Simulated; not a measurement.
# F6PdRu, r2SCANh: a self-consistent calculation at fixed positions

Program: an electronic-structure code (development build), plane waves with its own PAW datasets. The cell is a known structure type with other elements put in, then strained and with its atoms displaced. It was generated, and needn't be a real material.

## Input

Lengths are in Å, energies in eV and positions fractional. Keys for the starting density, mixing and convergence are left out.

```yaml
crystal:
  lattice:
    - [2.480424, 4.24758, -0.006157]
    - [-2.547855, 4.286512, 0.054687]
    - [-0.033614, -2.818867, 4.53316]
  atoms:
    - { symbol: F, position: [0.234384, 0.62593, 0.797452] }
    - { symbol: F, position: [0.95438, 0.210857, 0.785179] }
    - { symbol: F, position: [0.600996, 0.953638, 0.784902] }
    - { symbol: F, position: [0.765339, 0.360135, 0.266585] }
    - { symbol: F, position: [0.13081, 0.74396, 0.245194] }
    - { symbol: F, position: [0.36301, 0.11998, 0.272482] }
    - { symbol: Pd, position: [0.97692, 0.032763, 0.986834] }
    - { symbol: Ru, position: [0.458567, 0.544117, 0.534032] }
kpoints:
  mp_grid: { grid: [3, 3, 2], shift: [0, 0, 0] }
magnetization:
  spin_polarized: false
scf:
  occupations: { method: methfessel_paxton, width: 0.0616 }
hamiltonian:
  pseudopotentials: { kind: paw }
  xc: r2scanh
basis:
  ecutwfc: 500
```

## Result

The hybrid ran on the mesh above. Its free energy and density were then corrected to a 5×4×4 mesh, by adding the change that an r2SCAN run showed between the two meshes.

- Free energy: -17724.3419 eV per cell, -2215.5427 eV per atom (its zero depends on the PAW datasets)
- Valence electrons: 76
- k-points at the start of the run: 10
- Spin: not polarised

Electrons near each atom are the smooth valence density's integral over a sphere (radii in Å: F 0.96, Pd 1.40, Ru 1.40). The spheres may overlap, only waves up to 11 Å⁻¹ are summed, and the values aren't ionic charges.

| Atom | Electrons |
|---|---|
| F 1 | 6.78 |
| F 2 | 7.00 |
| F 3 | 6.82 |
| F 4 | 6.77 |
| F 5 | 6.82 |
| F 6 | 6.76 |
| Pd 7 | 19.19 |
| Ru 8 | 15.14 |

Long-wave Fourier components of the smooth valence density, as its integral over the cell times exp(-iG·r), in electrons:

| h k l | d, Å | Re | Im |
|---|---|---|---|
| 0 0 1 | 4.548 | 5.35 | 3.17 |
| 0 1 0 | 4.186 | 5.45 | -2.19 |
| 1 0 0 | 4.085 | 4.44 | -4.85 |
| 1 1 -1 | 4.059 | 5.11 | -1.37 |
| 1 0 -1 | 3.664 | 25.9 | 4.47 |
| 1 1 0 | 3.635 | 27.4 | -0.14 |
| 0 1 -1 | 3.630 | 26.0 | -5.45 |
| 0 1 1 | 2.722 | 15.8 | -1.68 |
| 1 0 1 | 2.653 | 17.3 | 2.66 |
| 1 1 -2 | 2.650 | 14.8 | 0.72 |
| 1 -1 0 | 2.513 | 1.52 | 8.51 |
| 1 2 -1 | 2.492 | 5.55 | -4.56 |
| 2 1 -1 | 2.459 | 2.02 | 1.58 |
| 1 0 -2 | 2.320 | 0.96 | -2.21 |

This state isn't known to be the ground state.
